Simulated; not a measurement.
# Li2PbCd, PBE: a self-consistent calculation at fixed positions

Program: an electronic-structure code (development build), plane waves with its own PAW datasets. The cell is strained, with displaced atoms. It was generated, and needn't be a real material.

## Input

Lengths are in Å, energies in eV and positions fractional. Keys for the starting density, mixing and convergence are left out.

```yaml
crystal:
  lattice:
    - [0.126167, 3.289507, 3.479843]
    - [3.506467, 0.09376, 3.51225]
    - [3.463947, 3.279393, 0.13628]
  atoms:
    - { symbol: Li, position: [0.180588, 0.291687, 0.263799] }
    - { symbol: Pb, position: [0.968156, 0.00085, 0.004643] }
    - { symbol: Cd, position: [0.832213, 0.71433, 0.711796] }
    - { symbol: Li, position: [0.57487, 0.436899, 0.448058] }
kpoints:
  mp_grid: { grid: [5, 5, 5], shift: [0.5, 0.0, 0.0] }
magnetization:
  spin_polarized: false
scf:
  occupations: { method: fermi_dirac }
  lower_state_search: "off"
hamiltonian:
  pseudopotentials: { kind: paw }
  xc: pbe
basis:
  ecutwfc: 420
```

## Result

- Free energy: -20570.5839 eV per cell, -5142.6460 eV per atom (its zero depends on the PAW datasets)
- Energy extrapolated to zero smearing: -20570.5691 eV per cell
- Valence electrons: 40
- k-points at the start of the run: 63
- Spin: not polarised

Electrons near each atom are the smooth valence density's integral over a sphere (radii in Å: Li 1.40, Pb 1.40, Cd 1.40). The spheres may overlap, only waves up to 11 Å⁻¹ are summed, and the values aren't ionic charges.

| Atom | Electrons |
|---|---|
| Li 1 | 2.73 |
| Pb 2 | 12.23 |
| Cd 3 | 18.88 |
| Li 4 | 2.67 |

Long-wave Fourier components of the smooth valence density, as its integral over the cell times exp(-iG·r), in electrons:

| h k l | d, Å | Re | Im |
|---|---|---|---|
| 1 1 1 | 4.014 | 6.46 | -12.6 |
| 0 1 0 | 3.864 | 3.47 | 12.2 |
| 1 0 0 | 3.824 | 15.8 | 14.3 |
| 0 0 1 | 3.808 | 3.52 | 12.0 |
| 1 1 0 | 3.424 | -5.58 | 5.36 |
| 0 1 1 | 3.418 | -4.92 | -4.80 |
| 1 0 1 | 3.236 | -5.51 | 4.30 |
| 1 2 1 | 2.480 | 20.1 | 3.64 |
| 2 1 1 | 2.388 | 17.6 | -3.57 |
| 1 1 2 | 2.379 | 19.3 | 3.72 |
| 1 0 -1 | 2.362 | 15.9 | -6.69 |
| 1 -1 0 | 2.322 | 15.5 | -6.44 |
| 0 1 -1 | 2.317 | 19.3 | -0.22 |
| 2 2 1 | 2.104 | 6.53 | 9.08 |

This state isn't known to be the ground state.
